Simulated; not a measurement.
# Pt3Sm, a composed functional: a self-consistent calculation at fixed positions

Program: an electronic-structure code (development build), plane waves with its own PAW datasets. The cell is a known structure type with other elements put in, then strained and with its atoms displaced. It was generated, and needn't be a real material.

## Input

Lengths are in Å, energies in eV and positions fractional. Keys for the starting density, mixing and convergence are left out.

```yaml
crystal:
  lattice:
    - [4.293062, -0.000918, 0.112589]
    - [-0.000918, 4.324445, -0.025573]
    - [0.112589, -0.025573, 4.119956]
  atoms:
    - { symbol: Pt, position: [0.005047, 0.523757, 0.504076] }
    - { symbol: Pt, position: [0.512514, 0.990255, 0.472025] }
    - { symbol: Pt, position: [0.483627, 0.502749, 0.013796] }
    - { symbol: Sm, position: [0.027068, 0.993007, 0.997958] }
kpoints:
  mp_grid: { grid: [4, 4, 5], shift: [0.5, 0.5, 0.0] }
magnetization:
  spin_polarized: false
scf:
  occupations: { method: fermi_dirac }
  lower_state_search: "off"
hamiltonian:
  pseudopotentials: { kind: paw }
  xc: { exchange: { rpbe: 0.27, b88: 0.73 }, correlation: pbe }
basis:
  ecutwfc: 420
```

## Result

- Free energy: -45934.9721 eV per cell, -11483.7430 eV per atom (its zero depends on the PAW datasets)
- Energy extrapolated to zero smearing: -45934.5466 eV per cell
- Valence electrons: 70
- k-points at the start of the run: 40
- Spin: not polarised

Electrons near each atom are the smooth valence density's integral over a sphere (radii in Å: Pt 1.40, Sm 1.40). The spheres may overlap, only waves up to 11 Å⁻¹ are summed, and the values aren't ionic charges.

| Atom | Electrons |
|---|---|
| Pt 1 | 16.88 |
| Pt 2 | 16.88 |
| Pt 3 | 16.87 |
| Sm 4 | 13.83 |

Long-wave Fourier components of the smooth valence density, as its integral over the cell times exp(-iG·r), in electrons:

| h k l | d, Å | Re | Im |
|---|---|---|---|
| 0 1 0 | 4.324 | -2.38 | 3.69 |
| 1 0 0 | 4.288 | -2.56 | -2.73 |
| 0 0 1 | 4.115 | -2.33 | -3.08 |
| 1 0 1 | 3.052 | -2.39 | 0.13 |
| 1 1 0 | 3.045 | -2.19 | 2.04 |
| 1 -1 0 | 3.045 | -2.36 | -0.32 |
| 0 1 -1 | 2.999 | -2.22 | -0.56 |
| 0 1 1 | 2.963 | -2.04 | -2.80 |
| 1 0 -1 | 2.893 | -2.48 | -6.09 |
| 1 -1 1 | 2.504 | 33.5 | 0.05 |
| 1 1 1 | 2.483 | 33.0 | -1.21 |
| 1 1 -1 | 2.414 | 31.7 | -2.42 |
| 1 -1 -1 | 2.395 | 31.0 | -1.16 |
| 0 2 0 | 2.162 | 27.1 | -1.00 |

This state isn't known to be the ground state.
